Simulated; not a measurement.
# As2Mg2NaCe, a composed functional: a self-consistent calculation at fixed positions

Program: an electronic-structure code (development build), plane waves with its own PAW datasets. The cell is a crystal's, with a point defect. It was generated, and needn't be a real material.

## Input

Lengths are in Å, energies in eV and positions fractional. Keys for the starting density, mixing and convergence are left out.

```yaml
crystal:
  lattice:
    - [4.591808, 0.056684, 0.076318]
    - [0.056684, 4.558679, 0.015981]
    - [0.123194, 0.025796, 7.195596]
  atoms:
    - { symbol: As, position: [0.234254, 0.224486, 0.226686] }
    - { symbol: As, position: [0.738052, 0.762382, 0.780319] }
    - { symbol: Mg, position: [0.759037, 0.234089, 0.000629] }
    - { symbol: Mg, position: [0.253963, 0.758175, 0.005521] }
    - { symbol: Na, position: [0.237808, 0.256731, 0.640161] }
    - { symbol: Ce, position: [0.742948, 0.743351, 0.355953] }
kpoints:
  mp_grid: { grid: [4, 4, 3], shift: [0.0, 0.5, 0.0] }
magnetization:
  spin_polarized: false
scf:
  occupations: { method: fermi_dirac, width: 0.0117 }
  lower_state_search: standard
hamiltonian:
  pseudopotentials: { kind: paw }
  xc: { exchange: r2scan, correlation: pbe }
basis:
  ecutwfc: 500
```

## Result

- Free energy: -21661.7146 eV per cell, -3610.2858 eV per atom (its zero depends on the PAW datasets)
- Energy extrapolated to zero smearing: -21661.7114 eV per cell
- Valence electrons: 71
- k-points at the start of the run: 24
- Spin: not polarised

Electrons near each atom are the smooth valence density's integral over a sphere (radii in Å: As 1.40, Mg 1.40, Na 1.40, Ce 1.40). The spheres may overlap, only waves up to 11 Å⁻¹ are summed, and the values aren't ionic charges.

| Atom | Electrons |
|---|---|
| As 1 | 14.10 |
| As 2 | 14.10 |
| Mg 3 | 8.91 |
| Mg 4 | 8.92 |
| Na 5 | 8.22 |
| Ce 6 | 9.29 |

Long-wave Fourier components of the smooth valence density, as its integral over the cell times exp(-iG·r), in electrons:

| h k l | d, Å | Re | Im |
|---|---|---|---|
| 0 0 1 | 7.192 | 11.6 | -1.83 |
| 1 0 0 | 4.589 | 0.81 | 0.04 |
| 0 1 0 | 4.558 | 3.61 | 0.14 |
| 1 0 1 | 3.929 | -12.5 | -0.24 |
| 0 1 1 | 3.861 | -10.0 | 0.25 |
| 0 1 -1 | 3.838 | 14.0 | 2.25 |
| 1 0 -1 | 3.811 | 12.7 | 2.59 |
| 0 0 2 | 3.596 | -8.91 | -0.88 |
| 1 1 0 | 3.274 | -18.3 | -3.61 |
| 1 -1 0 | 3.195 | 18.2 | 2.69 |
| 1 1 1 | 3.013 | 15.0 | -2.37 |
| 1 1 -1 | 2.948 | 20.2 | 1.96 |
| 1 -1 1 | 2.940 | -20.1 | 2.31 |
| 1 -1 -1 | 2.899 | -14.6 | -1.17 |

This state isn't known to be the ground state.
